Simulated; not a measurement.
# CoPt2Cr, PBE: a self-consistent calculation at fixed positions

Program: an electronic-structure code (development build), plane waves with its own PAW datasets. The cell is a known structure type with other elements put in, at an estimated volume, with no exact symmetry. It was generated, and needn't be a real material.

## Input

Lengths are in Å, energies in eV and positions fractional. Keys for the starting density, mixing and convergence are left out.

```yaml
crystal:
  lattice:
    - [3.932676, 0.003828, -0.001728]
    - [0.003828, 3.929454, -0.001821]
    - [-0.001695, -0.001786, 3.856073]
  atoms:
    - { symbol: Co, position: [0.494536, 0.504313, 0.003274], spin: 2.63, spin_axis: [0.0, 0.0, 1.0] }
    - { symbol: Pt, position: [0.02651, 0.530955, 0.504339] }
    - { symbol: Pt, position: [0.498259, 0.002533, 0.537149] }
    - { symbol: Cr, position: [0.978818, 0.976643, 0.011099], spin: 2.63, spin_axis: [1.0, 0.0, 0.0] }
kpoints:
  mp_grid: { grid: [5, 5, 5], shift: [0.0, 0.5, 0.0] }
magnetization:
  noncollinear: true
  spin_orbit: false
scf:
  occupations: { method: methfessel_paxton, width: 0.0944 }
hamiltonian:
  pseudopotentials: { kind: paw }
  xc: pbe
basis:
  ecutwfc: 420
```

## Result

The moments were held by a constraint that the input above leaves out: spin_locking {"lock_directions": true}.

- Free energy: -33550.0974 eV per cell, -8387.5244 eV per atom (its zero depends on the PAW datasets)
- Energy extrapolated to zero smearing: -33550.0973 eV per cell
- Valence electrons: 67
- k-points at the start of the run: 63
- Spin: spinor wavefunctions
- Total spin moment of the cell: about (2.7, 0.0, 1.7) μB

Electrons near each atom are the smooth valence density's integral over a sphere (radii in Å: Co 1.39, Pt 1.40, Cr 1.40). The spheres may overlap, only waves up to 11 Å⁻¹ are summed, and the values aren't ionic charges. The spin moments are the program's own, under a smooth weight round each atom that overlaps its neighbours', so an atom can show some of a neighbour's spin and they needn't add up to the total.

| Atom | Electrons | Spin moment (x, y, z), μB |
|---|---|---|
| Co 1 | 16.54 | 0.02, 0.00, 1.46 |
| Pt 2 | 17.06 | 0.01, 0.00, 0.10 |
| Pt 3 | 17.05 | 0.00, 0.00, 0.11 |
| Cr 4 | 13.27 | 2.42, 0.00, -0.01 |

Long-wave Fourier components of the smooth valence density, as its integral over the cell times exp(-iG·r), in electrons:

| h k l | d, Å | Re | Im |
|---|---|---|---|
| 1 0 0 | 3.933 | -3.51 | -1.38 |
| 0 1 0 | 3.929 | -3.10 | 4.34 |
| 0 0 1 | 3.856 | -1.09 | 2.36 |
| 1 1 0 | 2.782 | 1.13 | 6.17 |
| 1 -1 0 | 2.777 | 0.83 | 0.06 |
| 1 0 -1 | 2.755 | -3.56 | 4.91 |
| 0 1 -1 | 2.753 | -3.30 | -1.84 |
| 1 0 1 | 2.752 | -3.27 | 0.10 |
| 0 1 1 | 2.751 | -3.14 | 1.54 |
| 1 1 -1 | 2.258 | 32.2 | 2.06 |
| 1 1 1 | 2.255 | 32.3 | -3.31 |
| 1 -1 1 | 2.253 | 33.1 | -1.76 |
| 1 -1 -1 | 2.253 | 32.9 | 3.67 |
| 2 0 0 | 1.966 | 27.6 | 0.47 |
